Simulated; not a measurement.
# Bi2O4Sr3Cl2, a composed functional: a self-consistent calculation at fixed positions

Program: an electronic-structure code (development build), plane waves with its own PAW datasets. The cell is a crystal's, with a point defect. It was generated, and needn't be a real material.

## Input

Lengths are in Å, energies in eV and positions fractional. Keys for the starting density, mixing and convergence are left out.

```yaml
crystal:
  lattice:
    - [-0.012665, 4.079682, 0.032368]
    - [4.150437, -0.012665, 0.004674]
    - [2.053866, 1.9295, -13.14203]
  atoms:
    - { symbol: Bi, position: [0.39385, 0.424371, 0.157738] }
    - { symbol: Bi, position: [0.601389, 0.567647, 0.847886] }
    - { symbol: O, position: [0.0758, 0.628601, 0.825996] }
    - { symbol: O, position: [0.565336, 0.082727, 0.836264] }
    - { symbol: O, position: [0.442891, 0.906112, 0.173963] }
    - { symbol: Sr, position: [0.166508, 0.176501, 0.699105] }
    - { symbol: Sr, position: [0.845039, 0.85271, 0.292258] }
    - { symbol: Cl, position: [0.259846, 0.276752, 0.402313] }
    - { symbol: Cl, position: [0.700677, 0.709313, 0.603336] }
    - { symbol: Sr, position: [0.029517, 0.0035, 0.998212] }
    - { symbol: O, position: [0.530281, 0.514807, 0.007147] }
kpoints:
  mp_grid: { grid: [5, 5, 2], shift: [0.5, 0.0, 0.0] }
magnetization:
  spin_polarized: false
scf:
  occupations: { method: fermi_dirac, width: 0.0947 }
  lower_state_search: "off"
hamiltonian:
  pseudopotentials: { kind: paw }
  xc:
    exchange: { pbe: { weight: 1.0, kappa: 0.684, mu: 0.1605 } }
    correlation: lyp
basis:
  ecutwfc: 420
```

## Result

- Free energy: -39460.2120 eV per cell, -3587.2920 eV per atom (its zero depends on the PAW datasets)
- Energy extrapolated to zero smearing: -39460.1991 eV per cell
- Valence electrons: 98
- k-points at the start of the run: 26
- Spin: not polarised

Electrons near each atom are the smooth valence density's integral over a sphere (radii in Å: Bi 1.40, O 0.95, Sr 1.40, Cl 1.28). The spheres may overlap, only waves up to 11 Å⁻¹ are summed, and the values aren't ionic charges.

| Atom | Electrons |
|---|---|
| Bi 1 | 13.30 |
| Bi 2 | 13.49 |
| O 3 | 5.81 |
| O 4 | 5.77 |
| O 5 | 5.77 |
| Sr 6 | 8.00 |
| Sr 7 | 8.05 |
| Cl 8 | 6.19 |
| Cl 9 | 6.20 |
| Sr 10 | 8.00 |
| O 11 | 5.76 |

Long-wave Fourier components of the smooth valence density, as its integral over the cell times exp(-iG·r), in electrons:

| h k l | d, Å | Re | Im |
|---|---|---|---|
| 0 0 1 | 13.159 | 23.7 | 4.63 |
| 0 0 2 | 6.580 | -14.8 | 4.15 |
| 0 0 3 | 4.386 | -12.0 | 1.54 |
| 0 1 0 | 4.101 | -7.91 | 3.18 |
| 0 1 1 | 4.098 | -8.60 | -1.44 |
| 1 0 0 | 4.041 | -15.4 | -3.03 |
| 1 0 1 | 4.021 | -18.1 | 3.10 |
| 0 1 -1 | 3.755 | -5.09 | 6.29 |
| 0 1 2 | 3.748 | -4.06 | -3.36 |
| 1 0 -1 | 3.721 | -4.07 | -3.75 |
| 1 0 2 | 3.677 | -5.71 | 5.78 |
| 0 0 4 | 3.290 | -11.0 | -2.68 |
| 0 1 -2 | 3.263 | 1.68 | -0.37 |
| 0 1 3 | 3.255 | 0.09 | -1.48 |

This state isn't known to be the ground state.
